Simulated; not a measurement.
# Fe4O4Ag2, PBEsol: a self-consistent calculation at fixed positions

Program: an electronic-structure code (development build), plane waves with its own PAW datasets. The cell is a known structure type with other elements put in, then strained and with its atoms displaced. It was generated, and needn't be a real material.

## Input

Lengths are in Å, energies in eV and positions fractional. Keys for the starting density, mixing and convergence are left out.

```yaml
crystal:
  lattice:
    - [2.479223, 3.804253, 2.846528]
    - [5.331861, 0.013612, -0.021401]
    - [-2.459718, 3.807023, -2.867094]
  atoms:
    - { symbol: Fe, position: [0.009885, 0.497733, 0.495396] }
    - { symbol: Fe, position: [0.999018, 0.003172, 0.507247] }
    - { symbol: O, position: [0.643886, 0.859769, 0.738871] }
    - { symbol: O, position: [0.250617, 0.633028, 0.146978] }
    - { symbol: O, position: [0.360193, 0.136041, 0.251772] }
    - { symbol: O, position: [0.751572, 0.368, 0.865413] }
    - { symbol: Ag, position: [0.38181, 0.74039, 0.86826] }
    - { symbol: Ag, position: [0.624501, 0.254506, 0.13025] }
    - { symbol: Fe, position: [0.50043, 0.994161, 0.501594] }
    - { symbol: Fe, position: [0.998915, 0.500745, 0.004905] }
kpoints:
  mp_grid: { grid: [4, 5, 4], shift: [0.5, 0.0, 0.0] }
magnetization:
  spin_polarized: false
scf:
  occupations: { method: fermi_dirac }
  lower_state_search: "off"
hamiltonian:
  pseudopotentials: { kind: paw }
  xc: pbesol
total_charge: -2
basis:
  ecutwfc: 420
```

## Result

- Free energy: -35043.6808 eV per cell, -3504.3681 eV per atom (its zero depends on the PAW datasets)
- Energy extrapolated to zero smearing: -35043.4079 eV per cell
- Valence electrons: 128
- k-points at the start of the run: 40
- Spin: not polarised

Electrons near each atom are the smooth valence density's integral over a sphere (radii in Å: Fe 1.40, O 0.95, Ag 1.40). The spheres may overlap, only waves up to 11 Å⁻¹ are summed, and the values aren't ionic charges.

| Atom | Electrons |
|---|---|
| Fe 1 | 16.47 |
| Fe 2 | 16.36 |
| O 3 | 5.85 |
| O 4 | 5.83 |
| O 5 | 5.84 |
| O 6 | 5.86 |
| Ag 7 | 18.63 |
| Ag 8 | 18.68 |
| Fe 9 | 16.64 |
| Fe 10 | 16.54 |

Long-wave Fourier components of the smooth valence density, as its integral over the cell times exp(-iG·r), in electrons:

| h k l | d, Å | Re | Im |
|---|---|---|---|
| 0 0 1 | 4.591 | 0.20 | -0.23 |
| 1 0 0 | 4.568 | -1.90 | -0.11 |
| 1 1 0 | 4.369 | -7.31 | -0.19 |
| 0 1 -1 | 4.350 | -7.92 | -1.76 |
| 0 1 0 | 4.048 | -1.60 | 0.18 |
| 1 0 1 | 3.806 | -14.4 | 0.67 |
| 1 1 -1 | 3.765 | -0.42 | -1.28 |
| 1 0 -1 | 2.867 | -11.1 | 1.46 |
| 1 1 1 | 2.783 | 32.0 | 0.65 |
| 1 -1 1 | 2.762 | -31.4 | 0.07 |
| 0 1 -2 | 2.677 | 12.7 | 1.28 |
| 2 1 0 | 2.676 | -12.7 | 1.71 |
| 1 2 -1 | 2.659 | 11.5 | 1.82 |
| 0 1 1 | 2.469 | -41.3 | 0.56 |

This state isn't known to be the ground state.
